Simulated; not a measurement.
# Fe4S4As4, PBE: a self-consistent calculation at fixed positions

Program: an electronic-structure code (development build), plane waves with its own PAW datasets. The cell is a crystal's, with a point defect. It was generated, and needn't be a real material.

## Input

Lengths are in Å, energies in eV and positions fractional. Keys for the starting density, mixing and convergence are left out.

```yaml
crystal:
  lattice:
    - [5.698082, 0.065655, 0.06915]
    - [0.064815, 5.69967, 0.024225]
    - [-2.103923, -0.002091, 5.360935]
  atoms:
    - { symbol: Fe, position: [0.260396, 0.000574, 0.279441], spin: 4.0 }
    - { symbol: Fe, position: [0.729153, 0.980545, 0.706406], spin: -4.0 }
    - { symbol: S, position: [0.264289, 0.497622, 0.781617], spin: 0.0 }
    - { symbol: Fe, position: [0.731904, 0.513626, 0.198453], spin: 4.0 }
    - { symbol: As, position: [0.171555, 0.342283, 0.351374], spin: 0.0 }
    - { symbol: As, position: [0.848608, 0.634822, 0.631763], spin: 0.0 }
    - { symbol: As, position: [0.170422, 0.141724, 0.869438], spin: 0.0 }
    - { symbol: As, position: [0.85729, 0.856571, 0.132484], spin: 0.0 }
    - { symbol: S, position: [0.324068, 0.629714, 0.159312], spin: 0.0 }
    - { symbol: S, position: [0.627324, 0.382207, 0.812807], spin: 0.0 }
    - { symbol: Fe, position: [0.352366, 0.857628, 0.670522], spin: -4.0 }
    - { symbol: S, position: [0.646994, 0.116319, 0.311473], spin: 0.0 }
kpoints:
  mp_grid: { grid: [4, 3, 4], shift: [0.0, 0.5, 0.5] }
magnetization:
  spin_polarized: true
scf:
  occupations: { method: fermi_dirac }
hamiltonian:
  pseudopotentials: { kind: paw }
  xc: pbe
total_charge: 1
basis:
  ecutwfc: 420
```

## Result

- Free energy: -40965.4720 eV per cell, -3413.7893 eV per atom (its zero depends on the PAW datasets)
- Energy extrapolated to zero smearing: -40965.3487 eV per cell
- Valence electrons: 147
- k-points at the start of the run: 24
- Spin: collinear
- Total spin moment of the cell: about -5.0 μB

Electrons near each atom are the smooth valence density's integral over a sphere (radii in Å: Fe 1.40, S 1.32, As 1.40). The spheres may overlap, only waves up to 11 Å⁻¹ are summed, and the values aren't ionic charges. The spin moments are the program's own, from other spheres that don't overlap.

| Atom | Electrons | Spin moment, μB |
|---|---|---|
| Fe 1 | 16.59 | -0.78 |
| Fe 2 | 16.22 | -1.01 |
| S 3 | 5.94 | 0.00 |
| Fe 4 | 16.20 | -0.72 |
| As 5 | 14.35 | 0.01 |
| As 6 | 14.33 | 0.03 |
| As 7 | 14.23 | 0.05 |
| As 8 | 14.37 | 0.02 |
| S 9 | 5.53 | 0.00 |
| S 10 | 5.57 | 0.00 |
| Fe 11 | 15.74 | -2.40 |
| S 12 | 5.44 | -0.01 |

Long-wave Fourier components of the smooth valence density, as its integral over the cell times exp(-iG·r), in electrons:

| h k l | d, Å | Re | Im |
|---|---|---|---|
| 0 1 0 | 5.698 | 16.1 | 10.1 |
| 0 0 1 | 5.386 | -4.29 | -1.86 |
| 1 0 0 | 5.328 | 6.65 | -0.92 |
| 1 0 -1 | 4.713 | 7.68 | 10.8 |
| 1 1 0 | 3.940 | -23.1 | -17.6 |
| 0 1 1 | 3.930 | -7.18 | 8.51 |
| 0 1 -1 | 3.898 | 8.75 | -15.7 |
| 1 -1 0 | 3.846 | 15.5 | -12.4 |
| 1 1 -1 | 3.658 | 19.5 | 1.06 |
| 1 -1 -1 | 3.606 | 33.2 | 7.03 |
| 1 0 1 | 3.255 | -0.18 | -1.53 |
| 1 1 1 | 2.851 | 3.08 | 1.08 |
| 0 2 0 | 2.849 | 23.9 | 8.38 |
| 1 0 -2 | 2.842 | -30.8 | -3.77 |

This state isn't known to be the ground state.
